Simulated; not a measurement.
# La3In, r2SCAN: a self-consistent calculation at fixed positions

Program: an electronic-structure code (development build), plane waves with its own PAW datasets. The cell is strained, with displaced atoms. It was generated, and needn't be a real material.

## Input

Lengths are in Å, energies in eV and positions fractional. Keys for the starting density, mixing and convergence are left out.

```yaml
crystal:
  lattice:
    - [5.038359, 0.04927, 0.000164]
    - [0.04927, 5.030471, -0.022969]
    - [0.000164, -0.022969, 4.980554]
  atoms:
    - { symbol: La, position: [0.963531, 0.489332, 0.53497] }
    - { symbol: La, position: [0.481238, 0.98159, 0.490577] }
    - { symbol: La, position: [0.483001, 0.462442, 0.971124] }
    - { symbol: In, position: [0.015746, 0.984528, 0.042565] }
kpoints:
  mp_grid: { grid: [4, 4, 4], shift: [0.5, 0.0, 0.5] }
magnetization:
  spin_polarized: false
scf:
  occupations: { method: fermi_dirac }
  lower_state_search: "off"
hamiltonian:
  pseudopotentials: { kind: paw }
  xc: r2scan
basis:
  ecutwfc: 500
```

## Result

- Free energy: -24407.2644 eV per cell, -6101.8161 eV per atom (its zero depends on the PAW datasets)
- Energy extrapolated to zero smearing: -24407.1862 eV per cell
- Valence electrons: 46
- k-points at the start of the run: 32
- Spin: not polarised

Electrons near each atom are the smooth valence density's integral over a sphere (radii in Å: La 1.40, In 1.40). The spheres may overlap, only waves up to 11 Å⁻¹ are summed, and the values aren't ionic charges.

| Atom | Electrons |
|---|---|
| La 1 | 8.31 |
| La 2 | 8.31 |
| La 3 | 8.32 |
| In 4 | 11.53 |

Long-wave Fourier components of the smooth valence density, as its integral over the cell times exp(-iG·r), in electrons:

| h k l | d, Å | Re | Im |
|---|---|---|---|
| 1 0 0 | 5.038 | 3.02 | -1.04 |
| 0 1 0 | 5.030 | 3.32 | -0.35 |
| 0 0 1 | 4.980 | 2.88 | -0.30 |
| 1 1 0 | 3.595 | 3.71 | -0.99 |
| 0 1 -1 | 3.555 | 2.88 | 4.00 |
| 1 0 1 | 3.542 | 3.19 | -3.72 |
| 1 0 -1 | 3.541 | 4.02 | -0.06 |
| 1 -1 0 | 3.525 | 3.53 | -3.16 |
| 0 1 1 | 3.523 | 3.99 | -5.14 |
| 1 1 -1 | 2.924 | 17.7 | 5.03 |
| 1 1 1 | 2.906 | 17.5 | 1.26 |
| 1 -1 1 | 2.886 | 17.4 | -3.03 |
| 1 -1 -1 | 2.868 | 17.6 | 0.54 |
| 2 0 0 | 2.519 | 14.1 | 1.20 |

This state isn't known to be the ground state.
